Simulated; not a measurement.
# Zr4B2S2, a composed functional: a self-consistent calculation at fixed positions

Program: an electronic-structure code (development build), plane waves with its own PAW datasets. The cell is a known structure type with other elements put in, at an estimated volume. It was generated, and needn't be a real material.

## Input

Lengths are in Å, energies in eV and positions fractional. Keys for the starting density, mixing and convergence are left out.

```yaml
crystal:
  lattice:
    - [1.703337, 2.950264, 0.0]
    - [-1.703337, 2.950264, 0.0]
    - [0.0, 0.0, 12.148062]
  atoms:
    - { symbol: Zr, position: [0.33333, 0.33334, 0.099] }
    - { symbol: Zr, position: [0.66666, 0.66667, 0.599] }
    - { symbol: Zr, position: [0.33333, 0.33334, 0.401] }
    - { symbol: Zr, position: [0.66667, 0.66667, 0.901] }
    - { symbol: B, position: [0.0, 0.0, 0.0] }
    - { symbol: B, position: [0.0, 0.0, 0.5] }
    - { symbol: S, position: [0.66667, 0.66666, 0.25] }
    - { symbol: S, position: [0.33334, 0.33333, 0.75] }
kpoints:
  mp_grid: { grid: [6, 6, 2], shift: [0.0, 0.0, 0.5] }
magnetization:
  spin_polarized: false
scf:
  occupations: { method: fermi_dirac }
  lower_state_search: "off"
hamiltonian:
  pseudopotentials: { kind: paw }
  xc: { exchange: slater, correlation: lyp }
basis:
  ecutwfc: 420
```

## Result

- Free energy: -18134.6854 eV per cell, -2266.8357 eV per atom (its zero depends on the PAW datasets)
- Energy extrapolated to zero smearing: -18134.6218 eV per cell
- Valence electrons: 66
- k-points at the start of the run: 7
- Spin: not polarised

Electrons near each atom are the smooth valence density's integral over a sphere (radii in Å: Zr 1.40, B 1.15, S 1.32). The spheres may overlap, only waves up to 11 Å⁻¹ are summed, and the values aren't ionic charges.

| Atom | Electrons |
|---|---|
| Zr 1 | 10.34 |
| Zr 2 | 10.34 |
| Zr 3 | 10.34 |
| Zr 4 | 10.34 |
| B 5 | 3.21 |
| B 6 | 3.21 |
| S 7 | 5.48 |
| S 8 | 5.48 |

Long-wave Fourier components of the smooth valence density, as its integral over the cell times exp(-iG·r), in electrons:

| h k l | d, Å | Re | Im |
|---|---|---|---|
| 0 0 2 | 6.074 | 8.13 | 0.00 |
| 0 0 4 | 3.037 | -10.5 | 0.00 |
| 0 1 0 | 2.950 | -11.2 | 0.00 |
| 1 0 0 | 2.950 | -11.2 | 0.00 |
| 1 1 0 | 2.950 | -11.2 | 0.00 |
| 0 1 1 | 2.867 | -7.14 | 0.00 |
| 0 1 -1 | 2.867 | 7.14 | 0.00 |
| 1 0 1 | 2.867 | -7.14 | 0.00 |
| 1 0 -1 | 2.867 | 7.14 | 0.00 |
| 1 1 1 | 2.867 | 7.14 | 0.00 |
| 1 1 -1 | 2.867 | -7.14 | 0.00 |
| 0 1 2 | 2.654 | 1.18 | 0.00 |
| 0 1 -2 | 2.654 | 1.18 | 0.00 |
| 1 0 2 | 2.654 | 1.18 | 0.00 |

This state isn't known to be the ground state.
